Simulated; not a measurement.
# Ag2Si2Gd, PBE: a self-consistent calculation at fixed positions

Program: an electronic-structure code (development build), plane waves with its own PAW datasets. The cell is a known structure type with other elements put in, then strained and with its atoms displaced. It was generated, and needn't be a real material.

## Input

Lengths are in Å, energies in eV and positions fractional. Keys for the starting density, mixing and convergence are left out.

```yaml
crystal:
  lattice:
    - [-0.021629, 4.0168, -0.044579]
    - [4.05034, -0.021629, 0.002053]
    - [2.011741, 2.054378, -5.562159]
  atoms:
    - { symbol: Ag, position: [0.742499, 0.255463, 0.51579] }
    - { symbol: Ag, position: [0.210061, 0.733082, 0.527597] }
    - { symbol: Si, position: [0.3973, 0.384812, 0.272858] }
    - { symbol: Si, position: [0.622723, 0.607899, 0.716751] }
    - { symbol: Gd, position: [0.012854, 0.996418, 0.996334] }
kpoints:
  mp_grid: { grid: [5, 5, 3], shift: [0.0, 0.5, 0.5] }
magnetization:
  spin_polarized: false
scf:
  occupations: { method: fermi_dirac }
  lower_state_search: "off"
hamiltonian:
  pseudopotentials: { kind: paw }
  xc: pbe
basis:
  ecutwfc: 420
```

## Result

- Free energy: -25777.2931 eV per cell, -5155.4586 eV per atom (its zero depends on the PAW datasets)
- Energy extrapolated to zero smearing: -25776.8605 eV per cell
- Valence electrons: 64
- k-points at the start of the run: 38
- Spin: not polarised

Electrons near each atom are the smooth valence density's integral over a sphere (radii in Å: Ag 1.40, Si 1.40, Gd 1.40). The spheres may overlap, only waves up to 11 Å⁻¹ are summed, and the values aren't ionic charges.

| Atom | Electrons |
|---|---|
| Ag 1 | 18.69 |
| Ag 2 | 18.66 |
| Si 3 | 3.55 |
| Si 4 | 4.10 |
| Gd 5 | 15.82 |

Long-wave Fourier components of the smooth valence density, as its integral over the cell times exp(-iG·r), in electrons:

| h k l | d, Å | Re | Im |
|---|---|---|---|
| 0 0 1 | 5.540 | -18.9 | 4.84 |
| 0 1 0 | 3.805 | 7.63 | 0.15 |
| 0 1 1 | 3.803 | 11.6 | 0.37 |
| 1 0 1 | 3.802 | 8.75 | -0.70 |
| 1 0 0 | 3.750 | 12.5 | -0.40 |
| 1 -1 0 | 2.867 | -12.3 | -3.99 |
| 1 1 1 | 2.837 | -12.2 | -1.53 |
| 0 0 2 | 2.770 | 30.8 | -6.03 |
| 1 0 2 | 2.748 | 11.9 | -0.41 |
| 0 1 -1 | 2.730 | 13.3 | 0.42 |
| 0 1 2 | 2.728 | 11.2 | 0.80 |
| 1 0 -1 | 2.690 | 7.51 | -2.01 |
| 1 -1 1 | 2.563 | 30.9 | -1.18 |
| 1 1 2 | 2.540 | 30.1 | -2.02 |

This state isn't known to be the ground state.
